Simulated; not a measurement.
# S2O8Mn4, r2SCAN: a self-consistent calculation at fixed positions

Program: an electronic-structure code (development build), plane waves with its own PAW datasets. The cell is a known structure type with other elements put in, at an estimated volume. It was generated, and needn't be a real material.

## Input

Lengths are in Å, energies in eV and positions fractional. Keys for the starting density, mixing and convergence are left out.

```yaml
crystal:
  lattice:
    - [0.0, 4.26094631, 4.26094631]
    - [4.26094631, 0.0, 4.26094631]
    - [4.26094631, 4.26094631, 0.0]
  atoms:
    - { symbol: S, position: [0.0, 0.0, 0.0] }
    - { symbol: S, position: [0.25, 0.25, 0.25] }
    - { symbol: O, position: [0.382, 0.382, 0.382] }
    - { symbol: O, position: [0.396, 0.868, 0.868] }
    - { symbol: O, position: [0.382, 0.382, 0.854] }
    - { symbol: O, position: [0.868, 0.396, 0.868] }
    - { symbol: O, position: [0.854, 0.382, 0.382] }
    - { symbol: O, position: [0.868, 0.868, 0.868] }
    - { symbol: O, position: [0.382, 0.854, 0.382] }
    - { symbol: O, position: [0.868, 0.868, 0.396] }
    - { symbol: Mn, position: [0.625, 0.625, 0.625] }
    - { symbol: Mn, position: [0.125, 0.625, 0.625] }
    - { symbol: Mn, position: [0.625, 0.625, 0.125] }
    - { symbol: Mn, position: [0.625, 0.125, 0.625] }
kpoints:
  mp_grid: { grid: [4, 4, 4], shift: [0.0, 0.0, 0.0] }
magnetization:
  spin_polarized: false
scf:
  occupations: { method: cold, width: 0.0177 }
  lower_state_search: "off"
hamiltonian:
  pseudopotentials: { kind: paw }
  xc: r2scan
basis:
  ecutwfc: 500
```

## Result

- Free energy: -21961.5328 eV per cell, -1568.6809 eV per atom (its zero depends on the PAW datasets)
- Energy extrapolated to zero smearing: -21961.5310 eV per cell
- Valence electrons: 120
- k-points at the start of the run: 8
- Spin: not polarised

Electrons near each atom are the smooth valence density's integral over a sphere (radii in Å: S 1.32, O 0.95, Mn 1.40). The spheres may overlap, only waves up to 11 Å⁻¹ are summed, and the values aren't ionic charges.

| Atom | Electrons |
|---|---|
| S 1 | 5.29 |
| S 2 | 5.29 |
| O 3 | 5.64 |
| O 4 | 5.64 |
| O 5 | 5.64 |
| O 6 | 5.64 |
| O 7 | 5.64 |
| O 8 | 5.64 |
| O 9 | 5.64 |
| O 10 | 5.64 |
| Mn 11 | 14.72 |
| Mn 12 | 14.72 |
| Mn 13 | 14.72 |
| Mn 14 | 14.72 |

Long-wave Fourier components of the smooth valence density, as its integral over the cell times exp(-iG·r), in electrons:

| h k l | d, Å | Re | Im |
|---|---|---|---|
| 0 1 0 | 4.920 | -15.9 | 15.9 |
| 1 0 0 | 4.920 | -15.9 | 15.9 |
| 1 1 1 | 4.920 | -15.9 | -15.9 |
| 0 0 1 | 4.920 | -15.9 | 15.9 |
| 1 -1 0 | 3.013 | 4.94 | 0.00 |
| 0 1 -1 | 3.013 | 4.94 | 0.00 |
| 1 0 -1 | 3.013 | 4.94 | 0.00 |
| 1 2 1 | 3.013 | 4.94 | 0.00 |
| 2 1 1 | 3.013 | 4.94 | 0.00 |
| 1 1 2 | 3.013 | 4.94 | 0.00 |
| 0 2 1 | 2.569 | 14.5 | 14.5 |
| 1 2 0 | 2.569 | 14.5 | 14.5 |
| 1 -1 1 | 2.569 | 14.5 | -14.5 |
| 1 -1 -1 | 2.569 | 14.5 | 14.5 |

This state isn't known to be the ground state.
